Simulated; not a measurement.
# CsHg4As3, PBE: a self-consistent calculation at fixed positions

Program: an electronic-structure code (development build), plane waves with its own PAW datasets. The cell is a known structure type with other elements put in, then strained and with its atoms displaced. It was generated, and needn't be a real material.

## Input

Lengths are in Å, energies in eV and positions fractional. Keys for the starting density, mixing and convergence are left out.

```yaml
crystal:
  lattice:
    - [4.653251, -0.000104, -1.9e-05]
    - [-0.000104, 4.653442, -1.6e-05]
    - [-4.5e-05, -3.9e-05, 11.157142]
  atoms:
    - { symbol: Cs, position: [0.940767, 0.010763, 0.484766] }
    - { symbol: Hg, position: [0.980349, 0.518227, 0.144207] }
    - { symbol: Hg, position: [0.523944, 0.996787, 0.152899] }
    - { symbol: Hg, position: [0.978723, 0.479986, 0.838674] }
    - { symbol: Hg, position: [0.526536, 0.010759, 0.826335] }
    - { symbol: As, position: [0.513443, 0.491009, 0.292074] }
    - { symbol: As, position: [0.512363, 0.513088, 0.71265] }
    - { symbol: As, position: [0.029735, 0.014748, 0.988798] }
kpoints:
  mp_grid: { grid: [4, 4, 2], shift: [0.5, 0.5, 0.0] }
magnetization:
  spin_polarized: false
scf:
  occupations: { method: fermi_dirac }
  lower_state_search: "off"
hamiltonian:
  pseudopotentials: { kind: paw }
  xc: pbe
basis:
  ecutwfc: 420
```

## Result

- Free energy: -75492.7692 eV per cell, -9436.5961 eV per atom (its zero depends on the PAW datasets)
- Energy extrapolated to zero smearing: -75492.7471 eV per cell
- Valence electrons: 134
- k-points at the start of the run: 16
- Spin: not polarised

Electrons near each atom are the smooth valence density's integral over a sphere (radii in Å: Cs 1.40, Hg 1.40, As 1.40). The spheres may overlap, only waves up to 11 Å⁻¹ are summed, and the values aren't ionic charges.

| Atom | Electrons |
|---|---|
| Cs 1 | 6.68 |
| Hg 2 | 18.52 |
| Hg 3 | 18.52 |
| Hg 4 | 18.59 |
| Hg 5 | 18.59 |
| As 6 | 13.87 |
| As 7 | 14.00 |
| As 8 | 13.91 |

Long-wave Fourier components of the smooth valence density, as its integral over the cell times exp(-iG·r), in electrons:

| h k l | d, Å | Re | Im |
|---|---|---|---|
| 0 0 1 | 11.157 | 41.1 | 2.80 |
| 0 0 2 | 5.579 | -31.5 | 0.38 |
| 0 1 0 | 4.653 | -7.01 | -2.14 |
| 1 0 0 | 4.653 | -7.55 | 11.0 |
| 0 1 -1 | 4.295 | 8.77 | -1.47 |
| 0 1 1 | 4.295 | 14.1 | -0.69 |
| 1 0 -1 | 4.295 | 15.2 | 0.00 |
| 1 0 1 | 4.295 | 14.8 | 0.46 |
| 0 0 3 | 3.719 | -33.5 | -9.63 |
| 0 1 -2 | 3.573 | 25.8 | -1.77 |
| 0 1 2 | 3.573 | 36.1 | 0.34 |
| 1 0 -2 | 3.573 | 37.2 | -7.85 |
| 1 0 2 | 3.573 | 37.2 | -3.15 |
| 1 -1 0 | 3.291 | -18.0 | -0.61 |

This state isn't known to be the ground state.
